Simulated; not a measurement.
# SrSi2Cd2, PBEsol: a self-consistent calculation at fixed positions

Program: an electronic-structure code (development build), plane waves with its own PAW datasets. The cell is a known structure type with other elements put in, then strained and with its atoms displaced. It was generated, and needn't be a real material.

## Input

Lengths are in Å, energies in eV and positions fractional. Keys for the starting density, mixing and convergence are left out.

```yaml
crystal:
  lattice:
    - [-0.000102, 4.396331, 0.017242]
    - [4.392607, -0.000102, 0.018395]
    - [2.172795, 2.176127, -5.560349]
  atoms:
    - { symbol: Sr, position: [0.984419, 0.964322, 0.019791] }
    - { symbol: Si, position: [0.380079, 0.393836, 0.204404] }
    - { symbol: Si, position: [0.620835, 0.619336, 0.777742] }
    - { symbol: Cd, position: [0.77166, 0.257185, 0.495697] }
    - { symbol: Cd, position: [0.238561, 0.766779, 0.482458] }
kpoints:
  mp_grid: { grid: [5, 5, 3], shift: [0.0, 0.0, 0.0] }
magnetization:
  spin_polarized: false
scf:
  occupations: { method: fermi_dirac, width: 0.0488 }
  lower_state_search: "off"
hamiltonian:
  pseudopotentials: { kind: paw }
  xc: pbesol
basis:
  ecutwfc: 420
```

## Result

- Free energy: -21104.4209 eV per cell, -4220.8842 eV per atom (its zero depends on the PAW datasets)
- Energy extrapolated to zero smearing: -21104.4133 eV per cell
- Valence electrons: 58
- k-points at the start of the run: 38
- Spin: not polarised

Electrons near each atom are the smooth valence density's integral over a sphere (radii in Å: Sr 1.40, Si 1.40, Cd 1.40). The spheres may overlap, only waves up to 11 Å⁻¹ are summed, and the values aren't ionic charges.

| Atom | Electrons |
|---|---|
| Sr 1 | 8.08 |
| Si 2 | 3.36 |
| Si 3 | 3.31 |
| Cd 4 | 18.90 |
| Cd 5 | 18.90 |

Long-wave Fourier components of the smooth valence density, as its integral over the cell times exp(-iG·r), in electrons:

| h k l | d, Å | Re | Im |
|---|---|---|---|
| 0 0 1 | 5.578 | -26.2 | -3.29 |
| 1 0 0 | 4.101 | 6.53 | 0.52 |
| 0 1 0 | 4.099 | 3.92 | 1.46 |
| 1 0 1 | 4.079 | -1.77 | -0.52 |
| 0 1 1 | 4.075 | 3.26 | 0.58 |
| 1 -1 0 | 3.107 | -20.2 | -1.69 |
| 1 1 1 | 3.107 | -20.4 | 2.03 |
| 1 0 -1 | 2.850 | 3.56 | 1.06 |
| 0 1 -1 | 2.850 | 3.09 | 1.66 |
| 1 0 2 | 2.828 | 9.63 | -0.07 |
| 0 1 2 | 2.826 | 3.62 | -0.14 |
| 0 0 2 | 2.789 | 27.6 | 2.25 |
| 1 1 0 | 2.728 | 28.9 | -1.41 |
| 1 -1 1 | 2.715 | 28.8 | 1.80 |

This state isn't known to be the ground state.
